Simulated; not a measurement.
# Ti2Ge2Er2, PBE: a self-consistent calculation at fixed positions

Program: an electronic-structure code (development build), plane waves with its own PAW datasets. The cell matches entry 1532022 of the Crystallography Open Database, at 1.007 times its volume per atom.

## Input

Lengths are in Å, energies in eV and positions fractional. Keys for the starting density, mixing and convergence are left out.

```yaml
crystal:
  lattice:
    - [4.020578, 0.0, 0.0]
    - [0.0, 4.020578, 0.0]
    - [0.0, 0.0, 7.56149]
  atoms:
    - { symbol: Ti, position: [0.75, 0.25, 0.0] }
    - { symbol: Ti, position: [0.25, 0.75, 0.0] }
    - { symbol: Ge, position: [0.25, 0.25, 0.2491] }
    - { symbol: Ge, position: [0.75, 0.75, 0.7509] }
    - { symbol: Er, position: [0.25, 0.25, 0.6569] }
    - { symbol: Er, position: [0.75, 0.75, 0.3431] }
kpoints:
  mp_grid: { grid: [5, 5, 3], shift: [0.0, 0.0, 0.0] }
magnetization:
  spin_polarized: false
scf:
  occupations: { method: fermi_dirac }
  lower_state_search: "off"
hamiltonian:
  pseudopotentials: { kind: paw }
  xc: pbe
basis:
  ecutwfc: 420
```

## Result

- Free energy: -37765.1487 eV per cell, -6294.1914 eV per atom (its zero depends on the PAW datasets)
- Energy extrapolated to zero smearing: -37764.5513 eV per cell
- Valence electrons: 96
- k-points at the start of the run: 12
- Spin: not polarised

Electrons near each atom are the smooth valence density's integral over a sphere (radii in Å: Ti 1.40, Ge 1.40, Er 1.40). The spheres may overlap, only waves up to 11 Å⁻¹ are summed, and the values aren't ionic charges.

| Atom | Electrons |
|---|---|
| Ti 1 | 10.93 |
| Ti 2 | 10.93 |
| Ge 3 | 13.17 |
| Ge 4 | 13.17 |
| Er 5 | 20.04 |
| Er 6 | 20.04 |

Long-wave Fourier components of the smooth valence density, as its integral over the cell times exp(-iG·r), in electrons:

| h k l | d, Å | Re | Im |
|---|---|---|---|
| 0 0 1 | 7.561 | -0.31 | 0.00 |
| 0 0 2 | 3.781 | -17.8 | 0.00 |
| 0 1 1 | 3.550 | 5.51 | 0.00 |
| 0 1 -1 | 3.550 | -5.51 | 0.00 |
| 1 0 1 | 3.550 | 5.51 | 0.00 |
| 1 0 -1 | 3.550 | -5.51 | 0.00 |
| 1 1 0 | 2.843 | -33.1 | 0.00 |
| 1 -1 0 | 2.843 | 33.1 | 0.00 |
| 0 1 2 | 2.754 | -25.4 | 0.00 |
| 0 1 -2 | 2.754 | 25.4 | 0.00 |
| 1 0 2 | 2.754 | -25.4 | 0.00 |
| 1 0 -2 | 2.754 | 25.4 | 0.00 |
| 1 1 1 | 2.661 | 27.8 | 0.00 |
| 1 1 -1 | 2.661 | 27.8 | 0.00 |

This state isn't known to be the ground state.
